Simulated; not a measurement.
# KRhF6, r2SCAN: a self-consistent calculation at fixed positions

Program: an electronic-structure code (development build), plane waves with its own PAW datasets. The cell is a crystal's, with a point defect. It was generated, and needn't be a real material.

## Input

Lengths are in Å, energies in eV and positions fractional. Keys for the starting density, mixing and convergence are left out.

```yaml
crystal:
  lattice:
    - [2.749283, 4.758597, 0.001341]
    - [-2.749001, 4.758434, 0.001929]
    - [-0.000623, -3.170644, 4.948709]
  atoms:
    - { symbol: K, position: [0.49045, 0.493244, 0.491965] }
    - { symbol: Rh, position: [0.013931, 0.993217, 0.993313] }
    - { symbol: F, position: [0.240782, 0.892907, 0.770072] }
    - { symbol: F, position: [0.614791, 0.229797, 0.753901] }
    - { symbol: F, position: [0.884285, 0.661067, 0.776533] }
    - { symbol: F, position: [0.761744, 0.098854, 0.225073] }
    - { symbol: F, position: [0.368747, 0.740371, 0.2431] }
    - { symbol: F, position: [0.103016, 0.361578, 0.239336] }
kpoints:
  mp_grid: { grid: [4, 4, 4], shift: [0.0, 0.0, 0.5] }
magnetization:
  spin_polarized: false
scf:
  occupations: { method: fermi_dirac }
  lower_state_search: "off"
hamiltonian:
  pseudopotentials: { kind: paw }
  xc: r2scan
basis:
  ecutwfc: 500
```

## Result

- Free energy: -12811.6548 eV per cell, -1601.4568 eV per atom (its zero depends on the PAW datasets)
- Energy extrapolated to zero smearing: -12811.4803 eV per cell
- Valence electrons: 68
- k-points at the start of the run: 32
- Spin: not polarised

Electrons near each atom are the smooth valence density's integral over a sphere (radii in Å: K 1.40, Rh 1.40, F 0.96). The spheres may overlap, only waves up to 11 Å⁻¹ are summed, and the values aren't ionic charges.

| Atom | Electrons |
|---|---|
| K 1 | 8.21 |
| Rh 2 | 16.08 |
| F 3 | 6.64 |
| F 4 | 6.60 |
| F 5 | 6.64 |
| F 6 | 6.61 |
| F 7 | 6.62 |
| F 8 | 6.63 |

Long-wave Fourier components of the smooth valence density, as the integral over the cell of the density times exp(-iG·r), in electrons:

| h k l | d, Å | Re | Im |
|---|---|---|---|
| 0 0 1 | 4.950 | 10.4 | 0.13 |
| 0 1 0 | 4.534 | 9.49 | 1.07 |
| 1 0 0 | 4.534 | 7.89 | -1.59 |
| 1 1 -1 | 4.531 | 9.35 | -0.14 |
| 1 1 0 | 4.008 | 22.9 | 1.82 |
| 1 0 -1 | 4.008 | 23.6 | -0.10 |
| 0 1 -1 | 4.007 | 24.0 | -1.16 |
| 0 1 1 | 2.928 | 11.2 | 3.34 |
| 1 0 1 | 2.928 | 12.2 | -0.27 |
| 1 1 -2 | 2.926 | 10.0 | -1.30 |
| 1 -1 0 | 2.749 | 1.68 | -0.58 |
| 2 1 -1 | 2.748 | -0.41 | -1.60 |
| 1 2 -1 | 2.748 | -1.80 | -0.96 |
| 1 1 1 | 2.520 | 2.40 | -1.16 |

This state isn't known to be the ground state.
